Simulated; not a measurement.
# Ca3NAl6Ag2, PBE: a self-consistent calculation at fixed positions

Program: an electronic-structure code (development build), plane waves with its own PAW datasets. The cell is a crystal's, with a point defect. It was generated, and needn't be a real material.

## Input

Lengths are in Å, energies in eV and positions fractional. Keys for the starting density, mixing and convergence are left out.

```yaml
crystal:
  lattice:
    - [2.781678, 4.929133, -0.033964]
    - [-2.846521, 4.96657, 0.013274]
    - [-0.053521, -3.317567, 8.926737]
  atoms:
    - { symbol: Ca, position: [0.127722, 0.183918, 0.432375] }
    - { symbol: Ca, position: [0.845436, 0.866949, 0.578363] }
    - { symbol: "N", position: [0.582761, 0.577351, 0.241164] }
    - { symbol: Al, position: [0.137207, 0.53721, 0.265562] }
    - { symbol: Al, position: [0.628934, 0.060169, 0.271204] }
    - { symbol: Al, position: [0.919838, 0.39373, 0.735536] }
    - { symbol: Al, position: [0.43577, 0.388971, 0.741336] }
    - { symbol: Al, position: [0.386932, 0.907687, 0.754924] }
    - { symbol: Al, position: [0.44984, 0.534488, 0.475198] }
    - { symbol: Ca, position: [0.015879, 0.975856, 0.999912] }
    - { symbol: Ag, position: [0.335045, 0.365748, 0.001992] }
    - { symbol: Ag, position: [0.693946, 0.650239, 0.019947] }
kpoints:
  mp_grid: { grid: [4, 4, 2], shift: [0.5, 0.5, 0.0] }
magnetization:
  spin_polarized: false
scf:
  occupations: { method: fermi_dirac }
  lower_state_search: "off"
hamiltonian:
  pseudopotentials: { kind: paw }
  xc: pbe
basis:
  ecutwfc: 420
```

## Result

- Free energy: -24239.9769 eV per cell, -2019.9981 eV per atom (its zero depends on the PAW datasets)
- Energy extrapolated to zero smearing: -24239.8935 eV per cell
- Valence electrons: 91
- k-points at the start of the run: 16
- Spin: not polarised

Electrons near each atom are the smooth valence density's integral over a sphere (radii in Å: Ca 1.40, N 1.02, Al 1.40, Ag 1.40). The spheres may overlap, only waves up to 11 Å⁻¹ are summed, and the values aren't ionic charges.

| Atom | Electrons |
|---|---|
| Ca 1 | 8.50 |
| Ca 2 | 8.53 |
| N 3 | 4.34 |
| Al 4 | 2.16 |
| Al 5 | 1.93 |
| Al 6 | 2.02 |
| Al 7 | 2.03 |
| Al 8 | 2.00 |
| Al 9 | 2.16 |
| Ca 10 | 8.36 |
| Ag 11 | 18.06 |
| Ag 12 | 18.03 |

Long-wave Fourier components of the smooth valence density, as its integral over the cell times exp(-iG·r), in electrons:

| h k l | d, Å | Re | Im |
|---|---|---|---|
| 0 0 1 | 8.919 | 25.6 | -4.56 |
| 1 1 -1 | 4.869 | 3.59 | 1.67 |
| 0 1 0 | 4.849 | -11.1 | 1.82 |
| 1 0 0 | 4.771 | -3.23 | 1.97 |
| 1 1 0 | 4.634 | -8.55 | 0.52 |
| 0 1 -1 | 4.599 | -17.1 | -2.11 |
| 1 0 -1 | 4.596 | -12.8 | -3.11 |
| 0 0 2 | 4.459 | 36.9 | -4.57 |
| 0 1 1 | 3.987 | -18.3 | 8.46 |
| 1 1 -2 | 3.986 | -14.9 | 3.19 |
| 1 0 1 | 3.903 | -13.3 | 3.72 |
| 1 0 -2 | 3.630 | -8.65 | -3.35 |
| 1 1 1 | 3.625 | -10.4 | 1.28 |
| 0 1 -2 | 3.599 | -14.8 | -1.56 |

This state isn't known to be the ground state.
